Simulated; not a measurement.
# CsS2, a composed functional: a self-consistent calculation at fixed positions

Program: an electronic-structure code (development build), plane waves with its own PAW datasets. The cell is a crystal's, with a point defect. It was generated, and needn't be a real material.

## Input

Lengths are in Å, energies in eV and positions fractional. Keys for the starting density, mixing and convergence are left out.

```yaml
crystal:
  lattice:
    - [2.034291, 3.501739, -0.045266]
    - [-2.018676, 3.492723, 0.006697]
    - [-2.125019, 1.117891, 7.997259]
  atoms:
    - { symbol: Cs, position: [0.053292, 0.877538, 0.039455] }
    - { symbol: S, position: [0.177002, 0.604201, 0.656583] }
    - { symbol: S, position: [0.787117, 0.422054, 0.323739] }
kpoints:
  mp_grid: { grid: [5, 5, 3], shift: [0.5, 0.0, 0.0] }
magnetization:
  spin_polarized: false
scf:
  occupations: { method: fermi_dirac }
  lower_state_search: "off"
hamiltonian:
  pseudopotentials: { kind: paw }
  xc:
    exchange: { pbe: { weight: 1.0, kappa: 1.144, mu: 0.2357 } }
    correlation: lda
basis:
  ecutwfc: 420
```

## Result

- Free energy: -7602.9276 eV per cell, -2534.3092 eV per atom (its zero depends on the PAW datasets)
- Energy extrapolated to zero smearing: -7602.7839 eV per cell
- Valence electrons: 21
- k-points at the start of the run: 38
- Spin: not polarised

Electrons near each atom are the smooth valence density's integral over a sphere (radii in Å: Cs 1.40, S 1.32). The spheres may overlap, only waves up to 11 Å⁻¹ are summed, and the values aren't ionic charges.

| Atom | Electrons |
|---|---|
| Cs 1 | 6.74 |
| S 2 | 4.82 |
| S 3 | 4.96 |

Long-wave Fourier components of the smooth valence density, as its integral over the cell times exp(-iG·r), in electrons:

| h k l | d, Å | Re | Im |
|---|---|---|---|
| 0 0 1 | 7.975 | 1.69 | -2.18 |
| 0 0 2 | 3.988 | 0.21 | -2.61 |
| 0 1 1 | 3.471 | 3.04 | 2.01 |
| 1 1 0 | 3.466 | 4.95 | 1.62 |
| 1 0 0 | 3.462 | 5.79 | -0.97 |
| 1 0 -1 | 3.396 | -2.31 | -0.65 |
| 1 1 1 | 3.347 | -2.18 | 0.17 |
| 0 1 0 | 3.344 | -2.52 | 2.95 |
| 0 1 2 | 3.043 | 7.66 | 1.05 |
| 1 1 -1 | 3.033 | 6.34 | 1.83 |
| 1 0 1 | 2.993 | 5.89 | -1.08 |
| 1 0 -2 | 2.869 | 5.61 | 0.34 |
| 1 1 2 | 2.809 | 5.75 | 0.40 |
| 0 1 -1 | 2.803 | 5.33 | 1.57 |

This state isn't known to be the ground state.
